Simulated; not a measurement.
# S6In6B2, PBE: a self-consistent calculation at fixed positions

Program: an electronic-structure code (development build), plane waves with its own PAW datasets. The cell is disordered. It was generated, and needn't be a real material.

## Input

Lengths are in Å, energies in eV and positions fractional. Keys for the starting density, mixing and convergence are left out.

```yaml
crystal:
  lattice:
    - [7.707189, 0.623166, -1.440936]
    - [-0.745485, 6.856479, -0.457651]
    - [0.709282, -0.417549, 6.38362]
  atoms:
    - { symbol: S, position: [0.169545, 0.582781, 0.136895] }
    - { symbol: S, position: [0.744443, 0.118289, 0.620762] }
    - { symbol: S, position: [0.77441, 0.080176, 0.129181] }
    - { symbol: S, position: [0.315959, 0.886219, 0.977343] }
    - { symbol: S, position: [0.771953, 0.413602, 0.950506] }
    - { symbol: S, position: [0.436839, 0.29275, 0.584247] }
    - { symbol: In, position: [0.849048, 0.722281, 0.319804] }
    - { symbol: In, position: [0.471519, 0.842188, 0.40985] }
    - { symbol: In, position: [0.09422, 0.22297, 0.823565] }
    - { symbol: In, position: [0.129143, 0.067181, 0.329583] }
    - { symbol: In, position: [0.179989, 0.608167, 0.607223] }
    - { symbol: In, position: [0.448615, 0.29304, 0.12205] }
    - { symbol: B, position: [0.901744, 0.357121, 0.434645] }
    - { symbol: B, position: [0.496112, 0.591405, 0.870104] }
kpoints:
  mp_grid: { grid: [3, 3, 3], shift: [0.5, 0.5, 0.5] }
magnetization:
  spin_polarized: false
scf:
  occupations: { method: fermi_dirac }
  lower_state_search: "off"
hamiltonian:
  pseudopotentials: { kind: paw }
  xc: pbe
basis:
  ecutwfc: 420
```

## Result

- Free energy: -39302.6821 eV per cell, -2807.3344 eV per atom (its zero depends on the PAW datasets)
- Energy extrapolated to zero smearing: -39302.5406 eV per cell
- Valence electrons: 120
- k-points at the start of the run: 14
- Spin: not polarised

Electrons near each atom are the smooth valence density's integral over a sphere (radii in Å: S 1.32, In 1.40, B 1.15). The spheres may overlap, only waves up to 11 Å⁻¹ are summed, and the values aren't ionic charges.

| Atom | Electrons |
|---|---|
| S 1 | 5.09 |
| S 2 | 5.00 |
| S 3 | 5.03 |
| S 4 | 5.07 |
| S 5 | 5.02 |
| S 6 | 5.06 |
| In 7 | 11.27 |
| In 8 | 11.28 |
| In 9 | 11.27 |
| In 10 | 11.31 |
| In 11 | 11.29 |
| In 12 | 11.25 |
| B 13 | 2.06 |
| B 14 | 2.02 |

Long-wave Fourier components of the smooth valence density, as its integral over the cell times exp(-iG·r), in electrons:

| h k l | d, Å | Re | Im |
|---|---|---|---|
| 1 0 0 | 7.838 | 3.43 | -16.2 |
| 0 1 0 | 6.840 | 2.91 | -7.19 |
| 0 0 1 | 6.350 | -7.34 | -15.1 |
| 1 -1 0 | 5.223 | 0.27 | 2.31 |
| 1 0 -1 | 5.144 | -9.42 | -2.57 |
| 1 1 0 | 5.087 | -2.35 | 0.40 |
| 0 1 -1 | 5.027 | -16.3 | -6.49 |
| 1 0 1 | 4.748 | 3.64 | 5.90 |
| 0 1 1 | 4.353 | 6.07 | -26.7 |
| 1 1 -1 | 4.322 | 2.89 | -8.11 |
| 1 -1 1 | 4.147 | -9.67 | -16.5 |
| 1 -1 -1 | 3.929 | 20.2 | 2.92 |
| 2 0 0 | 3.919 | -0.27 | -1.42 |
| 1 1 1 | 3.693 | 7.11 | 5.38 |

This state isn't known to be the ground state.
